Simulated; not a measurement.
# Ti4Cl4O4, r2SCAN: a self-consistent calculation at fixed positions

Program: an electronic-structure code (development build), plane waves with its own PAW datasets. The cell matches entry 1538554 of the Crystallography Open Database, at 1.038 times its volume per atom.

## Input

Lengths are in Å, energies in eV and positions fractional. Keys for the starting density, mixing and convergence are left out.

```yaml
crystal:
  lattice:
    - [3.8375231, 3.42238208, 0.0]
    - [3.8375231, -3.42238208, 0.0]
    - [0.0, 0.0, 8.13068878]
  atoms:
    - { symbol: Ti, position: [0.25, 0.75, 0.122], spin: -1.0 }
    - { symbol: Ti, position: [0.75, 0.25, 0.122], spin: 0.0 }
    - { symbol: Ti, position: [0.25, 0.25, 0.878], spin: 0.0 }
    - { symbol: Ti, position: [0.75, 0.75, 0.878], spin: -1.0 }
    - { symbol: Cl, position: [0.0, 0.0, 0.32] }
    - { symbol: Cl, position: [0.5, 0.5, 0.32] }
    - { symbol: Cl, position: [0.0, 0.5, 0.68] }
    - { symbol: Cl, position: [0.5, 0.0, 0.68] }
    - { symbol: O, position: [0.0, 0.0, 0.935] }
    - { symbol: O, position: [0.5, 0.5, 0.935] }
    - { symbol: O, position: [0.0, 0.5, 0.065] }
    - { symbol: O, position: [0.5, 0.0, 0.065] }
kpoints:
  mp_grid: { grid: [4, 4, 3], shift: [0.5, 0.5, 0.5] }
magnetization:
  spin_polarized: true
scf:
  occupations: { method: fermi_dirac }
  lower_state_search: "off"
hamiltonian:
  pseudopotentials: { kind: paw }
  xc: r2scan
basis:
  ecutwfc: 500
```

## Result

- Free energy: -16646.7458 eV per cell, -1387.2288 eV per atom (its zero depends on the PAW datasets)
- Valence electrons: 100
- Spin: collinear
- Total spin moment of the cell: about 0.0 μB

Electrons near each atom are the smooth valence density's integral over a sphere (radii in Å: Ti 1.40, Cl 1.28, O 0.95). The spheres may overlap, only waves up to 11 Å⁻¹ are summed, and the values aren't ionic charges. The spin moments are the program's own, from other spheres that don't overlap.

| Atom | Electrons | Spin moment, μB |
|---|---|---|
| Ti 1 | 11.22 | -0.64 |
| Ti 2 | 11.22 | 0.64 |
| Ti 3 | 11.22 | 0.64 |
| Ti 4 | 11.22 | -0.64 |
| Cl 5 | 6.32 | 0.00 |
| Cl 6 | 6.32 | 0.00 |
| Cl 7 | 6.32 | 0.00 |
| Cl 8 | 6.32 | 0.00 |
| O 9 | 5.76 | 0.00 |
| O 10 | 5.76 | 0.00 |
| O 11 | 5.76 | 0.00 |
| O 12 | 5.76 | 0.00 |

Long-wave Fourier components of the smooth valence density, as its integral over the cell times exp(-iG·r), in electrons:

| h k l | d, Å | Re | Im |
|---|---|---|---|
| 0 0 1 | 8.131 | 41.8 | 0.00 |
| 0 0 2 | 4.065 | 3.15 | 0.00 |
| 1 1 1 | 3.470 | 0.00 | -29.6 |
| 1 1 -1 | 3.470 | 0.00 | 29.6 |
| 1 -1 1 | 3.154 | 0.00 | 14.4 |
| 1 -1 -1 | 3.154 | 0.00 | -14.4 |
| 1 1 2 | 2.791 | 0.00 | -5.29 |
| 1 1 -2 | 2.791 | 0.00 | 5.29 |
| 0 0 3 | 2.710 | -0.47 | 0.00 |
| 1 -1 2 | 2.618 | 0.00 | 46.1 |
| 1 -1 -2 | 2.618 | 0.00 | -46.1 |
| 0 2 0 | 2.554 | 1.39 | 0.00 |
| 2 0 0 | 2.554 | 1.40 | 0.00 |
| 0 2 1 | 2.437 | -7.37 | 0.00 |

This state isn't known to be the ground state.
